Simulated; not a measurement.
# Bi2Ag2, r2SCAN: a self-consistent calculation at fixed positions

Program: an electronic-structure code (development build), plane waves with its own PAW datasets. The cell is a known structure type with other elements put in, at an estimated volume. It was generated, and needn't be a real material.

## Input

Lengths are in Å, energies in eV and positions fractional. Keys for the starting density, mixing and convergence are left out.

```yaml
crystal:
  lattice:
    - [3.905248, 0.0, 0.0]
    - [0.0, 3.905248, 0.0]
    - [0.0, 0.0, 7.435511]
  atoms:
    - { symbol: Bi, position: [0.0, 0.5, 0.105] }
    - { symbol: Bi, position: [0.5, 0.0, 0.895] }
    - { symbol: Ag, position: [0.0, 0.5, 0.645] }
    - { symbol: Ag, position: [0.5, 0.0, 0.355] }
kpoints:
  mp_grid: { grid: [5, 5, 3], shift: [0.5, 0.5, 0.0] }
magnetization:
  spin_polarized: false
scf:
  occupations: { method: fermi_dirac }
  lower_state_search: "off"
hamiltonian:
  pseudopotentials: { kind: paw }
  xc: r2scan
basis:
  ecutwfc: 500
```

## Result

- Free energy: -40028.3269 eV per cell, -10007.0817 eV per atom (its zero depends on the PAW datasets)
- Energy extrapolated to zero smearing: -40028.3184 eV per cell
- Valence electrons: 68
- k-points at the start of the run: 12
- Spin: not polarised

Electrons near each atom are the smooth valence density's integral over a sphere (radii in Å: Bi 1.40, Ag 1.40). The spheres may overlap, only waves up to 11 Å⁻¹ are summed, and the values aren't ionic charges.

| Atom | Electrons |
|---|---|
| Bi 1 | 12.81 |
| Bi 2 | 12.81 |
| Ag 3 | 17.83 |
| Ag 4 | 17.83 |

Long-wave Fourier components of the smooth valence density, as its integral over the cell times exp(-iG·r), in electrons:

| h k l | d, Å | Re | Im |
|---|---|---|---|
| 0 0 1 | 7.436 | -0.69 | 0.00 |
| 0 0 2 | 3.718 | -2.39 | 0.00 |
| 0 1 1 | 3.457 | 0.00 | -10.8 |
| 0 1 -1 | 3.457 | 0.00 | 10.8 |
| 1 0 1 | 3.457 | 0.00 | 10.8 |
| 1 0 -1 | 3.457 | 0.00 | -10.8 |
| 1 1 0 | 2.761 | -38.1 | 0.00 |
| 1 -1 0 | 2.761 | -38.1 | 0.00 |
| 0 1 2 | 2.693 | 0.00 | 35.9 |
| 0 1 -2 | 2.693 | 0.00 | -35.9 |
| 1 0 2 | 2.693 | 0.00 | -35.9 |
| 1 0 -2 | 2.693 | 0.00 | 35.9 |
| 1 1 1 | 2.589 | 3.32 | 0.00 |
| 1 1 -1 | 2.589 | 3.32 | 0.00 |

This state isn't known to be the ground state.
